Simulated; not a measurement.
# ScHf3, PBE: a self-consistent calculation at fixed positions

Program: an electronic-structure code (development build), plane waves with its own PAW datasets. The cell is a crystal's, with a point defect. It was generated, and needn't be a real material.

## Input

Lengths are in Å, energies in eV and positions fractional. Keys for the starting density, mixing and convergence are left out.

```yaml
crystal:
  lattice:
    - [4.796158, 2.767674, 0.104387]
    - [-1.619806, 2.804196, 0.073325]
    - [0.024542, 0.147967, 5.072105]
  atoms:
    - { symbol: Sc, position: [0.223283, 0.477393, 0.276559] }
    - { symbol: Hf, position: [0.668466, 0.985218, 0.285702] }
    - { symbol: Hf, position: [0.34484, 0.049007, 0.693951] }
    - { symbol: Hf, position: [0.857496, 0.524931, 0.753276] }
kpoints:
  mp_grid: { grid: [3, 6, 4], shift: [0.0, 0.0, 0.0] }
magnetization:
  spin_polarized: false
scf:
  occupations: { method: fermi_dirac }
  lower_state_search: "off"
hamiltonian:
  pseudopotentials: { kind: paw }
  xc: pbe
basis:
  ecutwfc: 420
```

## Result

- Free energy: -49298.8210 eV per cell, -12324.7052 eV per atom (its zero depends on the PAW datasets)
- Energy extrapolated to zero smearing: -49298.7577 eV per cell
- Valence electrons: 89
- k-points at the start of the run: 38
- Spin: not polarised

Electrons near each atom are the smooth valence density's integral over a sphere (radii in Å: Sc 1.40, Hf 1.40). The spheres may overlap, only waves up to 11 Å⁻¹ are summed, and the values aren't ionic charges.

| Atom | Electrons |
|---|---|
| Sc 1 | 9.76 |
| Hf 2 | 24.08 |
| Hf 3 | 24.14 |
| Hf 4 | 23.92 |

Long-wave Fourier components of the smooth valence density, as its integral over the cell times exp(-iG·r), in electrons:

| h k l | d, Å | Re | Im |
|---|---|---|---|
| 1 0 0 | 5.535 | -8.19 | 9.71 |
| 0 0 1 | 5.066 | -13.7 | 12.7 |
| 1 0 1 | 3.809 | 15.6 | 13.7 |
| 1 0 -1 | 3.668 | -3.37 | -6.70 |
| 0 1 0 | 3.236 | 10.9 | -1.95 |
| 1 -1 0 | 2.796 | -19.8 | -9.13 |
| 1 1 0 | 2.791 | -36.4 | -2.06 |
| 0 1 1 | 2.785 | -5.68 | -10.2 |
| 2 0 0 | 2.767 | -23.7 | 15.3 |
| 0 1 -1 | 2.672 | -10.9 | 13.0 |
| 0 0 2 | 2.533 | -45.7 | -0.87 |
| 1 1 1 | 2.507 | 42.3 | -13.0 |
| 1 -1 -1 | 2.469 | -42.1 | 6.11 |
| 2 0 1 | 2.468 | -37.3 | 2.57 |

This state isn't known to be the ground state.
